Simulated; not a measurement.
# Cr2Cl5, r2SCAN: a self-consistent calculation at fixed positions

Program: an electronic-structure code (development build), plane waves with its own PAW datasets. The cell is a crystal's, with a point defect. It was generated, and needn't be a real material.

## Input

Lengths are in Å, energies in eV and positions fractional. Keys for the starting density, mixing and convergence are left out.

```yaml
crystal:
  lattice:
    - [6.597169, 0.024669, -0.008632]
    - [0.027353, 7.286066, -0.000435]
    - [-0.00504, -0.000229, 3.851763]
  atoms:
    - { symbol: Cr, position: [0.006619, 0.010734, 0.04083] }
    - { symbol: Cr, position: [0.518316, 0.476634, 0.57649] }
    - { symbol: Cl, position: [0.268943, 0.345907, 0.004317] }
    - { symbol: Cl, position: [0.698588, 0.623548, 0.959555] }
    - { symbol: Cl, position: [0.770077, 0.145979, 0.49255] }
    - { symbol: Cl, position: [0.21266, 0.846868, 0.491709] }
    - { symbol: Cl, position: [0.011033, 0.488118, 0.534799] }
kpoints:
  mp_grid: { grid: [3, 3, 5], shift: [0.5, 0.0, 0.5] }
magnetization:
  spin_polarized: false
scf:
  occupations: { method: cold, width: 0.0113 }
  lower_state_search: "off"
hamiltonian:
  pseudopotentials: { kind: paw }
  xc: r2scan
basis:
  ecutwfc: 500
```

## Result

- Free energy: -12180.8302 eV per cell, -1740.1186 eV per atom (its zero depends on the PAW datasets)
- Energy extrapolated to zero smearing: -12180.8301 eV per cell
- Valence electrons: 63
- k-points at the start of the run: 23
- Spin: not polarised

Electrons near each atom are the smooth valence density's integral over a sphere (radii in Å: Cr 1.40, Cl 1.28). The spheres may overlap, only waves up to 11 Å⁻¹ are summed, and the values aren't ionic charges.

| Atom | Electrons |
|---|---|
| Cr 1 | 12.55 |
| Cr 2 | 12.78 |
| Cl 3 | 6.14 |
| Cl 4 | 6.22 |
| Cl 5 | 6.16 |
| Cl 6 | 6.15 |
| Cl 7 | 6.14 |

Long-wave Fourier components of the smooth valence density, as its integral over the cell times exp(-iG·r), in electrons:

| h k l | d, Å | Re | Im |
|---|---|---|---|
| 0 1 0 | 7.286 | -6.77 | -3.80 |
| 1 0 0 | 6.597 | 5.71 | 0.29 |
| 1 1 0 | 4.909 | 20.8 | -1.49 |
| 1 -1 0 | 4.872 | 19.3 | -2.13 |
| 0 0 1 | 3.852 | -3.93 | 3.79 |
| 0 2 0 | 3.643 | 20.4 | 1.83 |
| 0 1 -1 | 3.405 | 12.4 | 9.13 |
| 0 1 1 | 3.405 | 11.9 | -8.71 |
| 1 0 -1 | 3.330 | 12.5 | 5.04 |
| 1 0 1 | 3.322 | 9.16 | -8.11 |
| 2 0 0 | 3.299 | 9.06 | -5.87 |
| 1 2 0 | 3.199 | 17.7 | -0.20 |
| 1 -2 0 | 3.179 | -9.90 | 4.48 |
| 1 1 -1 | 3.033 | -6.64 | -2.95 |

This state isn't known to be the ground state.
